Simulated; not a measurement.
# N2Nb2Cr2, HSE06: a self-consistent calculation at fixed positions

Program: an electronic-structure code (development build), plane waves with its own PAW datasets. The cell is strained, with displaced atoms. It was generated, and needn't be a real material.

## Input

Lengths are in Å, energies in eV and positions fractional. Keys for the starting density, mixing and convergence are left out.

```yaml
crystal:
  lattice:
    - [3.141093, 0.02717, -0.018329]
    - [0.02717, 3.091718, -0.095789]
    - [-0.044607, -0.233118, 7.533962]
  atoms:
    - { symbol: "N", position: [0.052853, 0.515066, 0.34494] }
    - { symbol: "N", position: [0.524786, 0.039044, 0.637073] }
    - { symbol: Nb, position: [0.00435, 0.581375, 0.692893], spin: 1.0 }
    - { symbol: Nb, position: [0.539622, 0.00252, 0.324801], spin: -1.0 }
    - { symbol: Cr, position: [0.992434, 0.487665, 0.087138], spin: 3.0 }
    - { symbol: Cr, position: [0.515068, 0.025008, 0.918314], spin: -3.0 }
kpoints:
  mp_grid: { grid: [6, 6, 3], shift: [0, 0, 0] }
magnetization:
  spin_polarized: true
scf:
  occupations: { method: gaussian, width: 0.0103 }
hamiltonian:
  pseudopotentials: { kind: paw }
  xc: hse06
basis:
  ecutwfc: 420
```

## Result

- Free energy: -16632.6411 eV per cell, -2772.1068 eV per atom (its zero depends on the PAW datasets)
- Energy extrapolated to zero smearing: -16632.6410 eV per cell
- Valence electrons: 64
- k-points at the start of the run: 56
- Spin: collinear
- Total spin moment of the cell: about 0.3 μB

Electrons near each atom are the smooth valence density's integral over a sphere (radii in Å: N 1.02, Nb 1.40, Cr 1.40). The spheres may overlap, only waves up to 11 Å⁻¹ are summed, and the values aren't ionic charges. The spin moments are the program's own, from other spheres that don't overlap.

| Atom | Electrons | Spin moment, μB |
|---|---|---|
| N 1 | 5.05 | -0.01 |
| N 2 | 5.00 | -0.02 |
| Nb 3 | 11.48 | 0.44 |
| Nb 4 | 11.47 | -0.37 |
| Cr 5 | 13.83 | 2.06 |
| Cr 6 | 13.72 | -2.05 |

Long-wave Fourier components of the smooth valence density, as the integral over the cell of the density times exp(-iG·r), in electrons:

| h k l | d, Å | Re | Im |
|---|---|---|---|
| 0 0 1 | 7.523 | 7.54 | -0.18 |
| 0 0 2 | 3.761 | -2.81 | 0.68 |
| 1 0 0 | 3.141 | 0.12 | 2.34 |
| 0 1 0 | 3.087 | 0.72 | 0.60 |
| 0 1 -1 | 2.920 | 0.80 | -5.81 |
| 1 0 -1 | 2.909 | 0.74 | 3.38 |
| 1 0 1 | 2.887 | 0.92 | -1.86 |
| 0 1 1 | 2.796 | -2.88 | 0.84 |
| 0 0 3 | 2.508 | 14.7 | -0.75 |
| 0 1 -2 | 2.462 | 0.11 | -18.6 |
| 1 0 -2 | 2.424 | -1.86 | 16.1 |
| 1 0 2 | 2.398 | -2.05 | -15.6 |
| 0 1 2 | 2.317 | 2.53 | 12.1 |
| 1 1 0 | 2.220 | -27.0 | 6.34 |

This state isn't known to be the ground state. A hybrid can settle in a wrong state on a partly filled d or f shell, so these values are doubtful.
